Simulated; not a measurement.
# Bi2P2, PBE: a self-consistent calculation at fixed positions

Program: an electronic-structure code (development build), plane waves with its own PAW datasets. The cell is a slab in vacuum. It was generated, and needn't be a real material.

## Input

Lengths are in Å, energies in eV and positions fractional. Keys for the starting density, mixing and convergence are left out.

```yaml
crystal:
  lattice:
    - [4.524032, 0.0, 0.0]
    - [0.021308, -6.416406, 0.0]
    - [0.0, 0.0, 18.2968912]
  atoms:
    - { symbol: Bi, position: [0.245246, 0.242808, 0.44355008] }
    - { symbol: Bi, position: [0.754011, 0.756861, 0.56309596] }
    - { symbol: P, position: [0.753278, 0.500264, 0.43690404] }
    - { symbol: P, position: [0.243061, 0.00366, 0.55632622] }
kpoints:
  mp_grid: { grid: [4, 3, 1], shift: [0.0, 0.5, 0.0] }
magnetization:
  spin_polarized: false
scf:
  occupations: { method: fermi_dirac }
hamiltonian:
  pseudopotentials: { kind: paw }
  xc: pbe
basis:
  ecutwfc: 420
efield:
  axis: 3
  dipole_correction: true
```

## Result

- Free energy: -26302.5021 eV per cell, -6575.6255 eV per atom (its zero depends on the PAW datasets)
- Energy extrapolated to zero smearing: -26302.4928 eV per cell
- Valence electrons: 40
- k-points at the start of the run: 7
- Spin: not polarised

Electrons near each atom are the smooth valence density's integral over a sphere (radii in Å: Bi 1.40, P 1.39). The spheres may overlap, only waves up to 11 Å⁻¹ are summed, and the values aren't ionic charges.

| Atom | Electrons |
|---|---|
| Bi 1 | 12.77 |
| Bi 2 | 12.71 |
| P 3 | 4.15 |
| P 4 | 4.31 |

Long-wave Fourier components of the smooth valence density, as its integral over the cell times exp(-iG·r), in electrons:

| h k l | d, Å | Re | Im |
|---|---|---|---|
| 0 0 1 | 18.297 | -36.3 | 0.37 |
| 0 0 2 | 9.148 | 26.7 | -0.55 |
| 0 1 0 | 6.416 | 1.13 | -0.10 |
| 0 0 3 | 6.099 | -14.1 | 0.45 |
| 0 1 1 | 6.055 | -10.1 | 3.23 |
| 0 1 -1 | 6.055 | 7.90 | -2.68 |
| 0 1 2 | 5.253 | 16.8 | -5.73 |
| 0 1 -2 | 5.253 | -14.9 | 4.29 |
| 0 0 4 | 4.574 | 1.97 | -0.07 |
| 1 0 0 | 4.524 | 0.81 | -0.03 |
| 0 1 3 | 4.421 | -20.0 | 6.90 |
| 0 1 -3 | 4.421 | 18.5 | -4.46 |
| 1 0 1 | 4.392 | -6.25 | 0.26 |
| 1 0 -1 | 4.392 | 4.78 | 0.22 |

This state isn't known to be the ground state.
